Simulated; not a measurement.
# Tb2Se2, LDA: a self-consistent calculation at fixed positions

Program: an electronic-structure code (development build), plane waves with its own PAW datasets. The cell is a known structure type with other elements put in, at an estimated volume. It was generated, and needn't be a real material.

## Input

Lengths are in Å, energies in eV and positions fractional. Keys for the starting density, mixing and convergence are left out.

```yaml
crystal:
  lattice:
    - [2.918492, 5.836984, 2.918492]
    - [2.918492, 0.0, 2.918492]
    - [-2.918492, 0.0, 2.918492]
  atoms:
    - { symbol: Tb, position: [0.0, 0.0, 0.0], spin: 6.63 }
    - { symbol: Tb, position: [0.5, 0.0, 0.5], spin: -6.63 }
    - { symbol: Se, position: [0.0, 0.5, 0.5] }
    - { symbol: Se, position: [0.5, 0.5, 0.0] }
kpoints:
  mp_grid: { grid: [3, 5, 4], shift: [0.0, 0.5, 0.0] }
magnetization:
  spin_polarized: true
scf:
  occupations: { method: cold, width: 0.0174 }
  lower_state_search: "off"
hamiltonian:
  pseudopotentials: { kind: paw }
  xc: lda
basis:
  ecutwfc: 420
```

## Result

- Free energy: -30241.6508 eV per cell, -7560.4127 eV per atom (its zero depends on the PAW datasets)
- Valence electrons: 70
- Spin: collinear
- Total spin moment of the cell: about 0.0 μB

Electrons near each atom are the smooth valence density's integral over a sphere (radii in Å: Tb 1.40, Se 1.40). The spheres may overlap, only waves up to 11 Å⁻¹ are summed, and the values aren't ionic charges. The spin moments are the program's own, from other spheres that don't overlap.

| Atom | Electrons | Spin moment, μB |
|---|---|---|
| Tb 1 | 16.84 | 5.64 |
| Tb 2 | 16.84 | -5.64 |
| Se 3 | 15.20 | -0.01 |
| Se 4 | 15.20 | 0.01 |

Long-wave Fourier components of the smooth valence density, as its integral over the cell times exp(-iG·r), in electrons:

| h k l | d, Å | Re | Im |
|---|---|---|---|
| 1 0 -1 | 3.370 | 1.70 | 0.00 |
| 2 1 0 | 3.370 | 1.70 | 0.00 |
| 0 1 0 | 3.370 | 1.69 | 0.00 |
| 1 0 1 | 3.370 | 1.70 | 0.00 |
| 1 1 1 | 2.918 | 44.1 | 0.00 |
| 1 1 -1 | 2.918 | 44.1 | 0.00 |
| 2 0 0 | 2.918 | 44.1 | 0.00 |
| 0 0 2 | 2.064 | 32.1 | 0.00 |
| 1 -1 1 | 2.064 | 32.0 | 0.00 |
| 1 -1 -1 | 2.064 | 32.0 | 0.00 |
| 2 2 0 | 2.064 | 32.0 | 0.00 |
| 3 1 1 | 2.064 | 32.0 | 0.00 |
| 3 1 -1 | 2.064 | 32.0 | 0.00 |
| 2 1 -2 | 1.760 | -0.79 | 0.00 |

This state isn't known to be the ground state. An open f shell has many self-consistent states, and a run often ends in a higher one.
